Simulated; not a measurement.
# CrO2H, PBE with spin-orbit coupling: a self-consistent calculation at fixed positions

Program: an electronic-structure code (development build), plane waves with its own PAW datasets. The cell is strained, with displaced atoms. It was generated, and needn't be a real material.

## Input

Lengths are in Å, energies in eV and positions fractional. Keys for the starting density, mixing and convergence are left out.

```yaml
crystal:
  lattice:
    - [2.986707, 0.081982, -0.007233]
    - [-1.422355, 2.564684, 0.043111]
    - [-0.05822, -1.668466, 4.538944]
  atoms:
    - { symbol: Cr, position: [0.981887, 0.996868, 0.987448], spin: 3, spin_axis: [-0.01204, -0.34499, 0.93853] }
    - { symbol: O, position: [0.614852, 0.202946, 0.794808] }
    - { symbol: O, position: [0.414416, 0.783236, 0.234675] }
    - { symbol: H, position: [0.523474, 0.987439, 0.47179] }
kpoints:
  mp_grid: { grid: [7, 7, 4], shift: [0.5, 0.0, 0.0] }
magnetization:
  noncollinear: true
  spin_orbit: true
scf:
  occupations: { method: fermi_dirac, width: 0.07 }
hamiltonian:
  pseudopotentials: { kind: paw_fr }
  xc: pbe
basis:
  ecutwfc: 420
```

## Result

- Free energy: -4529.8514 eV per cell, -1132.4628 eV per atom (its zero depends on the PAW datasets)
- Energy extrapolated to zero smearing: -4529.8514 eV per cell
- Valence electrons: 27
- k-points at the start of the run: 196
- Spin: spinor wavefunctions
- Total spin moment of the cell: about (0.0, -1.0, 2.8) μB

Electrons near each atom are the smooth valence density's integral over a sphere (radii in Å: Cr 1.40, O 0.95, H 0.66). The spheres may overlap, only waves up to 11 Å⁻¹ are summed, and the values aren't ionic charges. The spin moments are the program's own, under a smooth weight round each atom that overlaps its neighbours', so an atom can show some of a neighbour's spin and they needn't add up to the total.

| Atom | Electrons | Spin moment (x, y, z), μB |
|---|---|---|
| Cr 1 | 14.15 | -0.03, -0.90, 2.44 |
| O 2 | 5.79 | -0.01, -0.16, 0.45 |
| O 3 | 5.82 | 0.00, -0.10, 0.28 |
| H 4 | 0.82 | 0.00, -0.02, 0.06 |

Long-wave Fourier components of the smooth valence density, as the integral over the cell of the density times exp(-iG·r), in electrons:

| h k l | d, Å | Re | Im |
|---|---|---|---|
| 0 0 1 | 4.564 | 12.6 | 0.57 |
| 1 0 0 | 2.608 | 1.43 | 1.65 |
| 0 1 -1 | 2.542 | 0.75 | -1.44 |
| 1 -1 0 | 2.496 | 1.76 | 1.66 |
| 1 0 -1 | 2.464 | 11.8 | 0.17 |
| 0 1 0 | 2.457 | 10.4 | 0.27 |
| 1 -1 1 | 2.357 | 11.5 | 0.50 |
| 0 0 2 | 2.282 | 1.28 | 2.55 |
| 1 0 1 | 2.107 | 2.56 | 2.27 |
| 1 -1 -1 | 2.054 | 2.33 | 0.18 |
| 0 1 -2 | 2.042 | 3.48 | -1.88 |
| 0 1 1 | 1.915 | 11.7 | 0.26 |
| 1 0 -2 | 1.895 | 11.4 | 0.37 |
| 1 -1 2 | 1.840 | 10.4 | -0.17 |

This state isn't known to be the ground state.
